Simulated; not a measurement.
# Hg2Au2Fe2O8, a composed functional: a self-consistent calculation at fixed positions

Program: an electronic-structure code (development build), plane waves with its own PAW datasets. The cell is a known structure type with other elements put in, at an estimated volume. It was generated, and needn't be a real material.

## Input

Lengths are in Å, energies in eV and positions fractional. Keys for the starting density, mixing and convergence are left out.

```yaml
crystal:
  lattice:
    - [0.0, 5.44994976, 0.0]
    - [4.86060588, -2.72497438, 0.0]
    - [0.55375721, 0.0, -6.94171801]
  atoms:
    - { symbol: Hg, position: [0.0005, 0.0, 0.5] }
    - { symbol: Hg, position: [0.9999, 0.0, 0.0] }
    - { symbol: Au, position: [0.63863, 0.27806, 0.24478] }
    - { symbol: Au, position: [0.36057, 0.72194, 0.75522] }
    - { symbol: Fe, position: [0.68256, 0.37192, 0.7516] }
    - { symbol: Fe, position: [0.31064, 0.62808, 0.2484] }
    - { symbol: O, position: [0.341, 0.282, 0.7685] }
    - { symbol: O, position: [0.059, 0.718, 0.2315] }
    - { symbol: O, position: [0.9223, 0.735, 0.738] }
    - { symbol: O, position: [0.1873, 0.265, 0.262] }
    - { symbol: O, position: [0.4965, 0.751, 0.4481] }
    - { symbol: O, position: [0.7455, 0.249, 0.5519] }
    - { symbol: O, position: [0.7728, 0.2396, 0.949] }
    - { symbol: O, position: [0.5332, 0.7604, 0.051] }
kpoints:
  mp_grid: { grid: [4, 4, 3], shift: [0.0, 0.5, 0.5] }
magnetization:
  spin_polarized: false
scf:
  occupations: { method: fermi_dirac }
  lower_state_search: "off"
hamiltonian:
  pseudopotentials: { kind: paw }
  xc: { exchange: { pbe: 0.79, b88: 0.21 }, correlation: lyp }
basis:
  ecutwfc: 420
```

## Result

- Free energy: -67399.7335 eV per cell, -4814.2667 eV per atom (its zero depends on the PAW datasets)
- Energy extrapolated to zero smearing: -67399.5641 eV per cell
- Valence electrons: 158
- k-points at the start of the run: 16
- Spin: not polarised

Electrons near each atom are the smooth valence density's integral over a sphere (radii in Å: Hg 1.40, Au 1.40, Fe 1.40, O 0.95). The spheres may overlap, only waves up to 11 Å⁻¹ are summed, and the values aren't ionic charges.

| Atom | Electrons |
|---|---|
| Hg 1 | 18.69 |
| Hg 2 | 18.57 |
| Au 3 | 17.66 |
| Au 4 | 17.66 |
| Fe 5 | 18.04 |
| Fe 6 | 18.04 |
| O 7 | 5.64 |
| O 8 | 5.64 |
| O 9 | 5.67 |
| O 10 | 5.67 |
| O 11 | 5.62 |
| O 12 | 5.62 |
| O 13 | 5.65 |
| O 14 | 5.65 |

Long-wave Fourier components of the smooth valence density, as its integral over the cell times exp(-iG·r), in electrons:

| h k l | d, Å | Re | Im |
|---|---|---|---|
| 0 0 1 | 6.942 | 1.90 | 0.00 |
| 0 1 0 | 4.845 | 5.93 | 0.00 |
| 1 0 0 | 4.750 | 0.87 | 2.42 |
| 1 -1 0 | 4.750 | 0.87 | 2.42 |
| 0 1 1 | 4.130 | -3.39 | 0.00 |
| 1 -1 -1 | 3.994 | -9.29 | -1.39 |
| 1 0 1 | 3.994 | -9.29 | -1.39 |
| 1 0 -1 | 3.851 | 9.27 | 2.51 |
| 1 -1 1 | 3.851 | 9.27 | 2.51 |
| 0 1 -1 | 3.833 | 3.07 | 0.00 |
| 0 0 2 | 3.471 | -26.1 | 0.00 |
| 0 1 2 | 2.934 | 48.8 | 0.00 |
| 1 0 2 | 2.856 | 36.3 | 13.1 |
| 1 -1 -2 | 2.856 | 36.3 | 13.1 |

This state isn't known to be the ground state.
